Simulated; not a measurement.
# SmBr, PBE: a self-consistent calculation at fixed positions

Program: an electronic-structure code (development build), plane waves with its own PAW datasets. The cell is a known structure type with other elements put in, at an estimated volume. It was generated, and needn't be a real material.

## Input

Lengths are in Å, energies in eV and positions fractional. Keys for the starting density, mixing and convergence are left out.

```yaml
crystal:
  lattice:
    - [0.0, 3.182921, 3.182921]
    - [3.182921, 0.0, 3.182921]
    - [3.182921, 3.182921, 0.0]
  atoms:
    - { symbol: Sm, position: [0.0, 0.0, 0.0] }
    - { symbol: Br, position: [0.5, 0.5, 0.5] }
kpoints:
  mp_grid: { grid: [5, 5, 5], shift: [0.0, 0.0, 0.0] }
magnetization:
  spin_polarized: false
scf:
  occupations: { method: fermi_dirac, width: 0.1338 }
  lower_state_search: "off"
hamiltonian:
  pseudopotentials: { kind: paw }
  xc: pbe
basis:
  ecutwfc: 420
```

## Result

- Free energy: -11025.8328 eV per cell, -5512.9164 eV per atom (its zero depends on the PAW datasets)
- Energy extrapolated to zero smearing: -11025.2318 eV per cell
- Valence electrons: 23
- k-points at the start of the run: 10
- Spin: not polarised

Electrons near each atom are the smooth valence density's integral over a sphere (radii in Å: Sm 1.40, Br 1.40). The spheres may overlap, only waves up to 11 Å⁻¹ are summed, and the values aren't ionic charges.

| Atom | Electrons |
|---|---|
| Sm 1 | 13.70 |
| Br 2 | 6.10 |

Long-wave Fourier components of the smooth valence density, as its integral over the cell times exp(-iG·r), in electrons:

| h k l | d, Å | Re | Im |
|---|---|---|---|
| 0 0 1 | 3.675 | 6.47 | 0.00 |
| 0 1 0 | 3.675 | 6.47 | 0.00 |
| 1 0 0 | 3.675 | 6.47 | 0.00 |
| 1 1 1 | 3.675 | 6.47 | 0.00 |
| 0 1 1 | 3.183 | 12.3 | 0.00 |
| 1 0 1 | 3.183 | 12.3 | 0.00 |
| 1 1 0 | 3.183 | 12.3 | 0.00 |
| 0 1 -1 | 2.251 | 7.63 | 0.00 |
| 1 0 -1 | 2.251 | 7.63 | 0.00 |
| 1 1 2 | 2.251 | 7.63 | 0.00 |
| 1 2 1 | 2.251 | 7.63 | 0.00 |
| 1 -1 0 | 2.251 | 7.63 | 0.00 |
| 2 1 1 | 2.251 | 7.63 | 0.00 |
| 0 1 2 | 1.919 | 4.28 | 0.00 |

This state isn't known to be the ground state.
